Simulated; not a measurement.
# Ru4Se8, a composed functional: a self-consistent calculation at fixed positions

Program: an electronic-structure code (development build), plane waves with its own PAW datasets. The cell is a known structure type with other elements put in, then strained and with its atoms displaced. It was generated, and needn't be a real material.

## Input

Lengths are in Å, energies in eV and positions fractional. Keys for the starting density, mixing and convergence are left out.

```yaml
crystal:
  lattice:
    - [6.796046, -0.006351, 0.170453]
    - [-0.006351, 7.087783, 0.046878]
    - [0.170453, 0.046878, 7.076864]
  atoms:
    - { symbol: Ru, position: [0.01595, 0.979241, 0.971859] }
    - { symbol: Ru, position: [0.503853, 0.959523, 0.466883] }
    - { symbol: Ru, position: [0.487482, 0.503001, 0.978186] }
    - { symbol: Ru, position: [0.025973, 0.568382, 0.525232] }
    - { symbol: Se, position: [0.608145, 0.592017, 0.652108] }
    - { symbol: Se, position: [0.819014, 0.375795, 0.140109] }
    - { symbol: Se, position: [0.114077, 0.856571, 0.389873] }
    - { symbol: Se, position: [0.384845, 0.109882, 0.890905] }
    - { symbol: Se, position: [0.398136, 0.39819, 0.362663] }
    - { symbol: Se, position: [0.124075, 0.63297, 0.867417] }
    - { symbol: Se, position: [0.949863, 0.122082, 0.602892] }
    - { symbol: Se, position: [0.609441, 0.893128, 0.15337] }
kpoints:
  mp_grid: { grid: [3, 3, 3], shift: [0.0, 0.5, 0.0] }
magnetization:
  spin_polarized: false
scf:
  occupations: { method: fermi_dirac }
  lower_state_search: "off"
hamiltonian:
  pseudopotentials: { kind: paw }
  xc: { exchange: pbe, correlation: none }
basis:
  ecutwfc: 420
```

## Result

- Free energy: -66647.8703 eV per cell, -5553.9892 eV per atom (its zero depends on the PAW datasets)
- Energy extrapolated to zero smearing: -66647.6891 eV per cell
- Valence electrons: 192
- k-points at the start of the run: 14
- Spin: not polarised

Electrons near each atom are the smooth valence density's integral over a sphere (radii in Å: Ru 1.40, Se 1.40). The spheres may overlap, only waves up to 11 Å⁻¹ are summed, and the values aren't ionic charges.

| Atom | Electrons |
|---|---|
| Ru 1 | 14.55 |
| Ru 2 | 14.65 |
| Ru 3 | 14.66 |
| Ru 4 | 14.78 |
| Se 5 | 14.77 |
| Se 6 | 14.66 |
| Se 7 | 14.95 |
| Se 8 | 14.69 |
| Se 9 | 14.65 |
| Se 10 | 14.81 |
| Se 11 | 14.71 |
| Se 12 | 14.83 |

Long-wave Fourier components of the smooth valence density, as its integral over the cell times exp(-iG·r), in electrons:

| h k l | d, Å | Re | Im |
|---|---|---|---|
| 0 1 0 | 7.087 | -1.19 | 12.6 |
| 0 0 1 | 7.070 | -1.90 | 0.91 |
| 1 0 0 | 6.790 | -4.09 | -6.53 |
| 0 1 1 | 5.039 | -2.34 | -13.5 |
| 1 0 1 | 5.022 | 0.01 | 13.9 |
| 0 1 -1 | 4.972 | 3.09 | -1.74 |
| 1 -1 0 | 4.909 | 2.08 | -10.1 |
| 1 1 0 | 4.897 | 14.2 | 2.64 |
| 1 0 -1 | 4.781 | -17.4 | -8.26 |
| 1 1 1 | 4.113 | 11.3 | 2.92 |
| 1 -1 1 | 4.083 | 9.64 | 3.54 |
| 1 -1 -1 | 3.983 | 3.49 | -15.6 |
| 1 1 -1 | 3.944 | 3.14 | -3.98 |
| 0 2 0 | 3.544 | 47.8 | -0.45 |

This state isn't known to be the ground state.
